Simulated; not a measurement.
# Rh4Sr2, HSE06: a self-consistent calculation at fixed positions

Program: an electronic-structure code (development build), plane waves with its own PAW datasets. The cell matches entry 1523824 of the Crystallography Open Database, at 0.972 times its volume per atom.

## Input

Lengths are in Å, energies in eV and positions fractional. Keys for the starting density, mixing and convergence are left out.

```yaml
crystal:
  lattice:
    - [0.0, 3.810813, 3.810813]
    - [3.810813, 0.0, 3.810813]
    - [3.810813, 3.810813, 0.0]
  atoms:
    - { symbol: Rh, position: [0.625, 0.625, 0.625] }
    - { symbol: Rh, position: [0.125, 0.625, 0.625] }
    - { symbol: Rh, position: [0.625, 0.625, 0.125] }
    - { symbol: Rh, position: [0.625, 0.125, 0.625] }
    - { symbol: Sr, position: [0.0, 0.0, 0.0] }
    - { symbol: Sr, position: [0.25, 0.25, 0.25] }
kpoints:
  mp_grid: { grid: [2, 2, 2], shift: [0, 0, 0] }
magnetization:
  spin_polarized: false
scf:
  occupations: { method: fermi_dirac }
hamiltonian:
  pseudopotentials: { kind: paw }
  xc: hse06
basis:
  ecutwfc: 420
```

## Result

The hybrid ran on the mesh above. Its free energy and density were then corrected to a 4×4×4 mesh, by adding the change that a PBE run showed between the two meshes.

- Free energy: -32713.9325 eV per cell, -5452.3221 eV per atom (its zero depends on the PAW datasets)
- Valence electrons: 88
- k-points at the start of the run: 3
- Spin: not polarised

Electrons near each atom are the smooth valence density's integral over a sphere (radii in Å: Rh 1.40, Sr 1.40). The spheres may overlap, only waves up to 11 Å⁻¹ are summed, and the values aren't ionic charges.

| Atom | Electrons |
|---|---|
| Rh 1 | 16.35 |
| Rh 2 | 16.35 |
| Rh 3 | 16.35 |
| Rh 4 | 16.35 |
| Sr 5 | 8.20 |
| Sr 6 | 8.20 |

Long-wave Fourier components of the smooth valence density, as its integral over the cell times exp(-iG·r), in electrons:

| h k l | d, Å | Re | Im |
|---|---|---|---|
| 0 0 1 | 4.400 | -12.6 | 12.6 |
| 0 1 0 | 4.400 | -12.6 | 12.6 |
| 1 0 0 | 4.400 | -12.6 | 12.6 |
| 1 1 1 | 4.400 | -12.6 | -12.6 |
| 0 1 -1 | 2.695 | 7.86 | 0.00 |
| 1 0 -1 | 2.695 | 7.86 | 0.00 |
| 1 1 2 | 2.695 | 7.86 | 0.00 |
| 1 2 1 | 2.695 | 7.86 | 0.00 |
| 1 -1 0 | 2.695 | 7.86 | 0.00 |
| 2 1 1 | 2.695 | 7.86 | 0.00 |
| 1 2 2 | 2.298 | 14.6 | -14.6 |
| 2 1 2 | 2.298 | 14.6 | -14.6 |
| 0 1 2 | 2.298 | 14.6 | 14.6 |
| 0 2 1 | 2.298 | 14.6 | 14.6 |

This state isn't known to be the ground state.
